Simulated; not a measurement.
# Mo6Sn2, PBE: a self-consistent calculation at fixed positions

Program: an electronic-structure code (development build), plane waves with its own PAW datasets. The cell matches entry 1521796 of the Crystallography Open Database, at 1.010 times its volume per atom.

## Input

Lengths are in Å, energies in eV and positions fractional. Keys for the starting density, mixing and convergence are left out.

```yaml
crystal:
  lattice:
    - [5.110829, 0.0, 0.0]
    - [0.0, 5.110829, 0.0]
    - [0.0, 0.0, 5.110829]
  atoms:
    - { symbol: Mo, position: [0.25, 0.0, 0.5] }
    - { symbol: Mo, position: [0.5, 0.75, 0.0] }
    - { symbol: Mo, position: [0.75, 0.0, 0.5] }
    - { symbol: Mo, position: [0.5, 0.25, 0.0] }
    - { symbol: Mo, position: [0.0, 0.5, 0.75] }
    - { symbol: Mo, position: [0.0, 0.5, 0.25] }
    - { symbol: Sn, position: [0.0, 0.0, 0.0] }
    - { symbol: Sn, position: [0.5, 0.5, 0.5] }
kpoints:
  mp_grid: { grid: [4, 4, 4], shift: [0.5, 0.5, 0.5] }
magnetization:
  spin_polarized: false
scf:
  occupations: { method: fermi_dirac }
  lower_state_search: "off"
hamiltonian:
  pseudopotentials: { kind: paw }
  xc: pbe
basis:
  ecutwfc: 420
```

## Result

- Free energy: -41784.1812 eV per cell, -5223.0227 eV per atom (its zero depends on the PAW datasets)
- Energy extrapolated to zero smearing: -41784.1182 eV per cell
- Valence electrons: 112
- k-points at the start of the run: 4
- Spin: not polarised

Electrons near each atom are the smooth valence density's integral over a sphere (radii in Å: Mo 1.40, Sn 1.40). The spheres may overlap, only waves up to 11 Å⁻¹ are summed, and the values aren't ionic charges.

| Atom | Electrons |
|---|---|
| Mo 1 | 12.77 |
| Mo 2 | 12.77 |
| Mo 3 | 12.77 |
| Mo 4 | 12.77 |
| Mo 5 | 12.77 |
| Mo 6 | 12.77 |
| Sn 7 | 12.69 |
| Sn 8 | 12.69 |

Long-wave Fourier components of the smooth valence density, as its integral over the cell times exp(-iG·r), in electrons:

| h k l | d, Å | Re | Im |
|---|---|---|---|
| 0 1 1 | 3.614 | 0.51 | 0.00 |
| 0 1 -1 | 3.614 | 0.51 | 0.00 |
| 1 0 1 | 3.614 | 0.51 | 0.00 |
| 1 0 -1 | 3.614 | 0.51 | 0.00 |
| 1 1 0 | 3.614 | 0.51 | 0.00 |
| 1 -1 0 | 3.614 | 0.51 | 0.00 |
| 0 0 2 | 2.555 | 26.8 | 0.00 |
| 0 2 0 | 2.555 | 26.8 | 0.00 |
| 2 0 0 | 2.555 | 26.8 | 0.00 |
| 0 1 2 | 2.286 | 21.6 | 0.00 |
| 0 1 -2 | 2.286 | 21.6 | 0.00 |
| 0 2 1 | 2.286 | -21.6 | 0.00 |
| 0 2 -1 | 2.286 | -21.6 | 0.00 |
| 1 0 2 | 2.286 | -21.6 | 0.00 |

This state isn't known to be the ground state.
